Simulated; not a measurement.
# C8Ca4, PBE: a self-consistent calculation at fixed positions

Program: an electronic-structure code (development build), plane waves with its own PAW datasets. The cell is strained, with displaced atoms. It was generated, and needn't be a real material.

## Input

Lengths are in Å, energies in eV and positions fractional. Keys for the starting density, mixing and convergence are left out.

```yaml
crystal:
  lattice:
    - [4.3757184, 6.12674758, -0.04340765]
    - [4.16405434, -5.99112406, -0.0661086]
    - [0.22917117, 0.23398605, -3.97187649]
  atoms:
    - { symbol: C, position: [0.310105, 0.06216888, 0.81706304] }
    - { symbol: C, position: [0.68526932, 0.93977777, 0.190975] }
    - { symbol: Ca, position: [0.52013573, 0.23634797, 0.28703934] }
    - { symbol: Ca, position: [0.4856195, 0.7631622, 0.71612392] }
    - { symbol: Ca, position: [0.98236379, 0.76403552, 0.21992907] }
    - { symbol: Ca, position: [0.01292815, 0.23051693, 0.78446855] }
    - { symbol: C, position: [0.1907073, 0.94459725, 0.68153799] }
    - { symbol: C, position: [0.81288549, 0.06402126, 0.31824863] }
    - { symbol: C, position: [0.75317269, 0.42935482, 0.68139898] }
    - { symbol: C, position: [0.24738916, 0.57063588, 0.31111313] }
    - { symbol: C, position: [0.74883155, 0.56570776, 0.81667221] }
    - { symbol: C, position: [0.25130375, 0.43568939, 0.19537917] }
kpoints:
  mp_grid: { grid: [3, 3, 5], shift: [0.0, 0.5, 0.5] }
magnetization:
  spin_polarized: false
scf:
  occupations: { method: fermi_dirac }
  lower_state_search: "off"
hamiltonian:
  pseudopotentials: { kind: paw }
  xc: pbe
basis:
  ecutwfc: 420
```

## Result

- Free energy: -9271.1192 eV per cell, -772.5933 eV per atom (its zero depends on the PAW datasets)
- Energy extrapolated to zero smearing: -9271.1192 eV per cell
- Valence electrons: 72
- k-points at the start of the run: 23
- Spin: not polarised

Electrons near each atom are the smooth valence density's integral over a sphere (radii in Å: C 1.06, Ca 1.40). The spheres may overlap, only waves up to 11 Å⁻¹ are summed, and the values aren't ionic charges.

| Atom | Electrons |
|---|---|
| C 1 | 4.43 |
| C 2 | 4.32 |
| Ca 3 | 8.38 |
| Ca 4 | 8.37 |
| Ca 5 | 8.37 |
| Ca 6 | 8.38 |
| C 7 | 4.43 |
| C 8 | 4.33 |
| C 9 | 4.53 |
| C 10 | 4.66 |
| C 11 | 4.53 |
| C 12 | 4.65 |

Long-wave Fourier components of the smooth valence density, as its integral over the cell times exp(-iG·r), in electrons:

| h k l | d, Å | Re | Im |
|---|---|---|---|
| 1 0 0 | 7.061 | 0.04 | 0.44 |
| 0 1 0 | 6.869 | 3.46 | -0.17 |
| 1 -1 0 | 6.047 | -0.16 | 0.06 |
| 1 1 0 | 4.258 | 0.54 | -0.20 |
| 0 0 1 | 3.969 | -0.61 | -0.25 |
| 2 -1 0 | 3.686 | 7.53 | -0.30 |
| 1 -2 0 | 3.603 | 0.47 | -0.12 |
| 1 0 1 | 3.601 | 4.86 | -0.10 |
| 2 0 0 | 3.531 | 5.45 | -0.08 |
| 0 1 1 | 3.474 | 0.20 | 0.43 |
| 0 2 0 | 3.434 | -9.69 | -0.75 |
| 1 -1 1 | 3.406 | -1.40 | 0.51 |
| 0 1 -1 | 3.401 | -0.28 | -0.25 |
| 1 0 -1 | 3.334 | 1.72 | -0.06 |

This state isn't known to be the ground state.
